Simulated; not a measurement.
# Se4Pd2O10, PBE: a self-consistent calculation at fixed positions

Program: an electronic-structure code (development build), plane waves with its own PAW datasets. The cell matches entry 4333284 of the Crystallography Open Database, at 0.978 times its volume per atom.

## Input

Lengths are in Å, energies in eV and positions fractional. Keys for the starting density, mixing and convergence are left out.

```yaml
crystal:
  lattice:
    - [0.0, 5.509663, 0.0]
    - [6.054475, -2.754832, 0.0]
    - [2.196797, 0.0, -6.801396]
  atoms:
    - { symbol: Se, position: [0.45063, 0.72288, 0.3207] }
    - { symbol: Se, position: [0.72775, 0.27712, 0.1793] }
    - { symbol: Se, position: [0.54937, 0.27712, 0.6793] }
    - { symbol: Se, position: [0.27225, 0.72288, 0.8207] }
    - { symbol: Pd, position: [0.0, 0.0, 0.5] }
    - { symbol: Pd, position: [0.0, 0.0, 0.0] }
    - { symbol: O, position: [0.6414, 0.7428, 0.5029] }
    - { symbol: O, position: [0.8986, 0.2572, 0.9971] }
    - { symbol: O, position: [0.3586, 0.2572, 0.4971] }
    - { symbol: O, position: [0.1014, 0.7428, 0.0029] }
    - { symbol: O, position: [0.4484, 0.0, 0.25] }
    - { symbol: O, position: [0.5516, 0.0, 0.75] }
    - { symbol: O, position: [0.6422, 0.742, 0.1313] }
    - { symbol: O, position: [0.9002, 0.258, 0.3687] }
    - { symbol: O, position: [0.3578, 0.258, 0.8687] }
    - { symbol: O, position: [0.0998, 0.742, 0.6313] }
kpoints:
  mp_grid: { grid: [4, 3, 3], shift: [0.0, 0.0, 0.5] }
magnetization:
  spin_polarized: false
scf:
  occupations: { method: fermi_dirac }
  lower_state_search: "off"
hamiltonian:
  pseudopotentials: { kind: paw }
  xc: pbe
basis:
  ecutwfc: 420
```

## Result

- Free energy: -41481.2937 eV per cell, -2592.5809 eV per atom (its zero depends on the PAW datasets)
- Energy extrapolated to zero smearing: -41481.2926 eV per cell
- Valence electrons: 160
- k-points at the start of the run: 19
- Spin: not polarised

Electrons near each atom are the smooth valence density's integral over a sphere (radii in Å: Se 1.40, Pd 1.40, O 0.95). The spheres may overlap, only waves up to 11 Å⁻¹ are summed, and the values aren't ionic charges.

| Atom | Electrons |
|---|---|
| Se 1 | 16.78 |
| Se 2 | 16.78 |
| Se 3 | 16.78 |
| Se 4 | 16.78 |
| Pd 5 | 17.56 |
| Pd 6 | 17.56 |
| O 7 | 5.79 |
| O 8 | 5.79 |
| O 9 | 5.79 |
| O 10 | 5.79 |
| O 11 | 5.81 |
| O 12 | 5.81 |
| O 13 | 5.80 |
| O 14 | 5.80 |
| O 15 | 5.80 |
| O 16 | 5.80 |

Long-wave Fourier components of the smooth valence density, as its integral over the cell times exp(-iG·r), in electrons:

| h k l | d, Å | Re | Im |
|---|---|---|---|
| 0 1 0 | 5.761 | 30.9 | 0.00 |
| 1 -1 0 | 4.971 | -5.30 | 0.00 |
| 1 0 0 | 4.971 | -5.30 | 0.00 |
| 1 -1 -1 | 4.293 | -35.9 | 0.00 |
| 1 0 1 | 4.293 | 35.9 | 0.00 |
| 1 0 -1 | 3.781 | -8.33 | 0.00 |
| 1 -1 1 | 3.781 | 8.33 | 0.00 |
| 0 1 2 | 3.425 | 4.64 | 0.00 |
| 0 0 2 | 3.401 | 4.52 | 0.00 |
| 1 -2 -1 | 3.181 | 22.1 | 0.00 |
| 1 1 1 | 3.181 | -22.1 | 0.00 |
| 1 -2 0 | 3.151 | 43.9 | 0.00 |
| 1 1 0 | 3.151 | 43.9 | 0.00 |
| 1 -1 -2 | 2.998 | 70.5 | 0.00 |

This state isn't known to be the ground state.
